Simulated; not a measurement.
# KCd4P3, PBE: a self-consistent calculation at fixed positions

Program: an electronic-structure code (development build), plane waves with its own PAW datasets. The cell is strained, with displaced atoms. It was generated, and needn't be a real material.

## Input

Lengths are in Å, energies in eV and positions fractional. Keys for the starting density, mixing and convergence are left out.

```yaml
crystal:
  lattice:
    - [4.487081, -0.00457, -0.003003]
    - [-2.247498, 3.890098, 0.006728]
    - [-2.252994, 1.314572, 12.147593]
  atoms:
    - { symbol: K, position: [0.497017, 0.508417, 0.495424] }
    - { symbol: Cd, position: [0.086385, 0.920338, 0.276958] }
    - { symbol: Cd, position: [0.921226, 0.082477, 0.72508] }
    - { symbol: Cd, position: [0.297634, 0.697427, 0.904287] }
    - { symbol: Cd, position: [0.720024, 0.300018, 0.092548] }
    - { symbol: P, position: [0.210442, 0.762705, 0.684176] }
    - { symbol: P, position: [0.772335, 0.222038, 0.315014] }
    - { symbol: P, position: [0.008449, 0.990742, 0.005817] }
kpoints:
  mp_grid: { grid: [5, 5, 2], shift: [0.0, 0.5, 0.0] }
magnetization:
  spin_polarized: false
scf:
  occupations: { method: fermi_dirac }
  lower_state_search: "off"
hamiltonian:
  pseudopotentials: { kind: paw }
  xc: pbe
basis:
  ecutwfc: 420
```

## Result

- Free energy: -36824.2009 eV per cell, -4603.0251 eV per atom (its zero depends on the PAW datasets)
- Energy extrapolated to zero smearing: -36824.1989 eV per cell
- Valence electrons: 104
- k-points at the start of the run: 26
- Spin: not polarised

Electrons near each atom are the smooth valence density's integral over a sphere (radii in Å: K 1.40, Cd 1.40, P 1.39). The spheres may overlap, only waves up to 11 Å⁻¹ are summed, and the values aren't ionic charges.

| Atom | Electrons |
|---|---|
| K 1 | 7.84 |
| Cd 2 | 18.72 |
| Cd 3 | 18.72 |
| Cd 4 | 18.62 |
| Cd 5 | 18.64 |
| P 6 | 4.40 |
| P 7 | 4.41 |
| P 8 | 4.30 |

Long-wave Fourier components of the smooth valence density, as its integral over the cell times exp(-iG·r), in electrons:

| h k l | d, Å | Re | Im |
|---|---|---|---|
| 0 0 1 | 12.144 | 18.3 | -0.07 |
| 0 0 2 | 6.072 | -14.4 | 0.82 |
| 0 0 3 | 4.048 | 10.8 | -1.30 |
| 1 -1 -1 | 3.869 | 8.33 | 0.23 |
| 0 1 0 | 3.865 | 14.6 | 0.20 |
| 1 0 0 | 3.861 | 17.1 | -0.41 |
| 0 1 1 | 3.804 | -10.4 | -0.95 |
| 1 -1 0 | 3.802 | -6.48 | 1.51 |
| 1 0 -1 | 3.797 | -8.58 | 0.92 |
| 1 -1 -2 | 3.580 | -4.76 | -0.39 |
| 0 1 -1 | 3.572 | 1.90 | -0.01 |
| 1 0 1 | 3.572 | 3.73 | 0.39 |
| 0 1 2 | 3.434 | -58.0 | -0.09 |
| 1 -1 1 | 3.428 | -56.3 | 1.26 |

This state isn't known to be the ground state.
